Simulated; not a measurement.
# CdRh2P2, a composed functional: a self-consistent calculation at fixed positions

Program: an electronic-structure code (development build), plane waves with its own PAW datasets. The cell is a known structure type with other elements put in, at an estimated volume. It was generated, and needn't be a real material.

## Input

Lengths are in Å, energies in eV and positions fractional. Keys for the starting density, mixing and convergence are left out.

```yaml
crystal:
  lattice:
    - [0.0, 3.766006, 0.0]
    - [3.766006, 0.0, 0.0]
    - [1.883003, 1.883003, -6.295746]
  atoms:
    - { symbol: Cd, position: [0.0, 0.0, 0.0] }
    - { symbol: Rh, position: [0.75, 0.25, 0.5] }
    - { symbol: Rh, position: [0.25, 0.75, 0.5] }
    - { symbol: P, position: [0.36, 0.36, 0.28] }
    - { symbol: P, position: [0.64, 0.64, 0.72] }
kpoints:
  mp_grid: { grid: [5, 5, 3], shift: [0.0, 0.0, 0.5] }
magnetization:
  spin_polarized: false
scf:
  occupations: { method: fermi_dirac }
  lower_state_search: "off"
hamiltonian:
  pseudopotentials: { kind: paw }
  xc: { exchange: rpbe, correlation: lda }
basis:
  ecutwfc: 420
```

## Result

- Free energy: -22788.2603 eV per cell, -4557.6521 eV per atom (its zero depends on the PAW datasets)
- Energy extrapolated to zero smearing: -22788.2230 eV per cell
- Valence electrons: 64
- k-points at the start of the run: 24
- Spin: not polarised

Electrons near each atom are the smooth valence density's integral over a sphere (radii in Å: Cd 1.40, Rh 1.40, P 1.39). The spheres may overlap, only waves up to 11 Å⁻¹ are summed, and the values aren't ionic charges.

| Atom | Electrons |
|---|---|
| Cd 1 | 18.59 |
| Rh 2 | 16.75 |
| Rh 3 | 16.75 |
| P 4 | 4.95 |
| P 5 | 4.95 |

Long-wave Fourier components of the smooth valence density, as its integral over the cell times exp(-iG·r), in electrons:

| h k l | d, Å | Re | Im |
|---|---|---|---|
| 0 0 1 | 6.296 | -13.8 | 0.00 |
| 0 1 0 | 3.608 | 11.8 | 0.00 |
| 0 1 1 | 3.608 | 11.8 | 0.00 |
| 1 0 0 | 3.608 | 11.8 | 0.00 |
| 1 0 1 | 3.608 | 11.8 | 0.00 |
| 0 0 2 | 3.148 | 32.6 | 0.00 |
| 0 1 2 | 2.803 | 15.5 | 0.00 |
| 0 1 -1 | 2.803 | 15.5 | 0.00 |
| 1 0 2 | 2.803 | 15.5 | 0.00 |
| 1 0 -1 | 2.803 | 15.5 | 0.00 |
| 1 1 1 | 2.663 | -4.22 | 0.00 |
| 1 -1 0 | 2.663 | -4.23 | 0.00 |
| 1 1 0 | 2.453 | 28.8 | 0.00 |
| 1 1 2 | 2.453 | 28.8 | 0.00 |

This state isn't known to be the ground state.
